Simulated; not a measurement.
# S4CdAl2, r2SCAN: a self-consistent calculation at fixed positions

Program: an electronic-structure code (development build), plane waves with its own PAW datasets. The cell is a slab in vacuum. It was generated, and needn't be a real material.

## Input

Lengths are in Å, energies in eV and positions fractional. Keys for the starting density, mixing and convergence are left out.

```yaml
crystal:
  lattice:
    - [5.909279, 0.0, 0.0]
    - [-0.293427, 5.547891, 0.0]
    - [0.0, 0.0, 21.3209201]
  atoms:
    - { symbol: S, position: [0.704091, 0.640505, 0.52262444] }
    - { symbol: S, position: [0.68845, 0.161469, 0.40214848] }
    - { symbol: S, position: [0.243172, 0.176224, 0.51795024] }
    - { symbol: S, position: [0.210899, 0.675552, 0.39866947] }
    - { symbol: Cd, position: [0.984531, 0.953541, 0.59202828] }
    - { symbol: Al, position: [0.897226, 0.39054, 0.46957067] }
    - { symbol: Al, position: [0.4694, 0.364523, 0.60133053] }
kpoints:
  mp_grid: { grid: [3, 3, 1], shift: [0.0, 0.0, 0.0] }
magnetization:
  spin_polarized: false
scf:
  occupations: { method: cold, width: 0.0745 }
  lower_state_search: "off"
hamiltonian:
  pseudopotentials: { kind: paw }
  xc: r2scan
efield:
  axis: 3
  dipole_correction: true
basis:
  ecutwfc: 500
```

## Result

- Free energy: -12968.9550 eV per cell, -1852.7079 eV per atom (its zero depends on the PAW datasets)
- Energy extrapolated to zero smearing: -12968.9542 eV per cell
- Valence electrons: 50
- k-points at the start of the run: 5
- Spin: not polarised

Electrons near each atom are the smooth valence density's integral over a sphere (radii in Å: S 1.32, Cd 1.40, Al 1.40). The spheres may overlap, only waves up to 11 Å⁻¹ are summed, and the values aren't ionic charges.

| Atom | Electrons |
|---|---|
| S 1 | 5.30 |
| S 2 | 5.02 |
| S 3 | 5.21 |
| S 4 | 4.80 |
| Cd 5 | 18.56 |
| Al 6 | 2.11 |
| Al 7 | 1.69 |

Long-wave Fourier components of the smooth valence density, as its integral over the cell times exp(-iG·r), in electrons:

| h k l | d, Å | Re | Im |
|---|---|---|---|
| 0 0 1 | 21.321 | -43.0 | 6.43 |
| 0 0 2 | 10.661 | 25.3 | -11.1 |
| 0 0 3 | 7.107 | -4.61 | 12.9 |
| 1 0 0 | 5.901 | 15.2 | 2.12 |
| 1 0 1 | 5.687 | -13.6 | 6.38 |
| 1 0 -1 | 5.687 | -12.0 | -10.2 |
| 0 1 0 | 5.548 | 13.6 | 2.18 |
| 0 1 1 | 5.369 | -13.1 | 6.55 |
| 0 1 -1 | 5.369 | -9.22 | -9.85 |
| 0 0 4 | 5.330 | -11.1 | -11.5 |
| 1 0 2 | 5.163 | 7.60 | -12.4 |
| 1 0 -2 | 5.163 | 4.97 | 15.1 |
| 0 1 2 | 4.921 | 8.10 | -13.3 |
| 0 1 -2 | 4.921 | 1.15 | 13.7 |

This state isn't known to be the ground state.
